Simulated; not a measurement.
# Nb2Ag2Nd2, PBE: a self-consistent calculation at fixed positions

Program: an electronic-structure code (development build), plane waves with its own PAW datasets. The cell is a known structure type with other elements put in, then strained and with its atoms displaced. It was generated, and needn't be a real material.

## Input

Lengths are in Å, energies in eV and positions fractional. Keys for the starting density, mixing and convergence are left out.

```yaml
crystal:
  lattice:
    - [4.065697, -0.06876, 0.098469]
    - [-0.06876, 4.307981, 0.068352]
    - [0.187738, 0.130317, 8.048461]
  atoms:
    - { symbol: Nb, position: [0.755341, 0.239343, 0.995743] }
    - { symbol: Nb, position: [0.246664, 0.745016, 0.005667] }
    - { symbol: Ag, position: [0.245602, 0.253082, 0.223553] }
    - { symbol: Ag, position: [0.753687, 0.755615, 0.773834] }
    - { symbol: Nd, position: [0.247044, 0.246631, 0.652937] }
    - { symbol: Nd, position: [0.759091, 0.744842, 0.353702] }
kpoints:
  mp_grid: { grid: [5, 4, 3], shift: [0.5, 0.0, 0.0] }
magnetization:
  spin_polarized: false
scf:
  occupations: { method: fermi_dirac }
  lower_state_search: "off"
hamiltonian:
  pseudopotentials: { kind: paw }
  xc: pbe
basis:
  ecutwfc: 420
```

## Result

- Free energy: -38942.9690 eV per cell, -6490.4948 eV per atom (its zero depends on the PAW datasets)
- Energy extrapolated to zero smearing: -38942.3018 eV per cell
- Valence electrons: 92
- k-points at the start of the run: 31
- Spin: not polarised

Electrons near each atom are the smooth valence density's integral over a sphere (radii in Å: Nb 1.40, Ag 1.40, Nd 1.40). The spheres may overlap, only waves up to 11 Å⁻¹ are summed, and the values aren't ionic charges.

| Atom | Electrons |
|---|---|
| Nb 1 | 11.32 |
| Nb 2 | 11.32 |
| Ag 3 | 18.34 |
| Ag 4 | 18.33 |
| Nd 5 | 11.53 |
| Nd 6 | 11.52 |

Long-wave Fourier components of the smooth valence density, as its integral over the cell times exp(-iG·r), in electrons:

| h k l | d, Å | Re | Im |
|---|---|---|---|
| 0 0 1 | 8.038 | 14.6 | 0.25 |
| 0 1 0 | 4.304 | 0.48 | 0.01 |
| 1 0 0 | 4.061 | 1.95 | -0.01 |
| 0 0 2 | 4.019 | -16.3 | -0.40 |
| 0 1 1 | 3.848 | -14.2 | 0.68 |
| 0 1 -1 | 3.743 | 15.0 | -1.67 |
| 1 0 1 | 3.697 | -15.4 | -0.81 |
| 1 0 -1 | 3.556 | 15.7 | -0.19 |
| 1 -1 0 | 3.005 | 24.8 | 0.90 |
| 0 1 2 | 2.988 | -19.1 | 0.32 |
| 1 0 2 | 2.928 | -20.8 | 0.59 |
| 1 1 0 | 2.905 | -24.1 | 1.08 |
| 0 1 -2 | 2.890 | 18.6 | 0.46 |
| 1 -1 1 | 2.826 | -15.9 | 1.42 |

This state isn't known to be the ground state.
